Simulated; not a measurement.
# Hg4F4, a composed functional: a self-consistent calculation at fixed positions

Program: an electronic-structure code (development build), plane waves with its own PAW datasets. The cell is strained, with displaced atoms. It was generated, and needn't be a real material.

## Input

Lengths are in Å, energies in eV and positions fractional. Keys for the starting density, mixing and convergence are left out.

```yaml
crystal:
  lattice:
    - [0.015131, 7.183253, -0.001436]
    - [3.606918, 0.007566, -0.006626]
    - [1.817108, 1.800665, -5.348319]
  atoms:
    - { symbol: Hg, position: [0.051347, 0.133007, 0.768812] }
    - { symbol: Hg, position: [0.559286, 0.11449, 0.774492] }
    - { symbol: Hg, position: [0.449652, 0.866652, 0.232987] }
    - { symbol: Hg, position: [0.93534, 0.896311, 0.226762] }
    - { symbol: F, position: [0.157881, 0.322647, 0.353687] }
    - { symbol: F, position: [0.667833, 0.333816, 0.347417] }
    - { symbol: F, position: [0.329276, 0.665791, 0.64878] }
    - { symbol: F, position: [0.828621, 0.669347, 0.652372] }
kpoints:
  mp_grid: { grid: [3, 5, 4], shift: [0.5, 0.5, 0.0] }
magnetization:
  spin_polarized: false
scf:
  occupations: { method: fermi_dirac }
  lower_state_search: "off"
hamiltonian:
  pseudopotentials: { kind: paw }
  xc: { exchange: pbe, correlation: pbe }
basis:
  ecutwfc: 420
```

## Result

- Free energy: -58485.1056 eV per cell, -7310.6382 eV per atom (its zero depends on the PAW datasets)
- Energy extrapolated to zero smearing: -58485.1055 eV per cell
- Valence electrons: 108
- k-points at the start of the run: 31
- Spin: not polarised

Electrons near each atom are the smooth valence density's integral over a sphere (radii in Å: Hg 1.40, F 0.96). The spheres may overlap, only waves up to 11 Å⁻¹ are summed, and the values aren't ionic charges.

| Atom | Electrons |
|---|---|
| Hg 1 | 18.56 |
| Hg 2 | 18.54 |
| Hg 3 | 18.56 |
| Hg 4 | 18.55 |
| F 5 | 6.64 |
| F 6 | 6.65 |
| F 7 | 6.64 |
| F 8 | 6.65 |

Long-wave Fourier components of the smooth valence density, as its integral over the cell times exp(-iG·r), in electrons:

| h k l | d, Å | Re | Im |
|---|---|---|---|
| 1 0 0 | 6.808 | 0.09 | 2.57 |
| 0 0 1 | 5.345 | -6.11 | 0.01 |
| 1 0 1 | 5.060 | 0.60 | 1.64 |
| 1 0 -1 | 3.674 | -0.92 | 0.11 |
| 0 1 1 | 3.421 | 33.0 | -0.96 |
| 0 1 0 | 3.414 | 28.6 | -0.84 |
| 2 0 1 | 3.405 | 31.4 | -0.02 |
| 2 0 0 | 3.404 | 30.0 | -0.05 |
| 1 1 1 | 3.194 | -0.74 | -0.92 |
| 1 -1 0 | 3.181 | 0.61 | 5.37 |
| 1 1 0 | 2.937 | 0.35 | -1.50 |
| 1 -1 -1 | 2.936 | -1.18 | 1.86 |
| 1 0 2 | 2.811 | 0.23 | -2.97 |
| 0 0 2 | 2.672 | -49.7 | 0.46 |

This state isn't known to be the ground state.
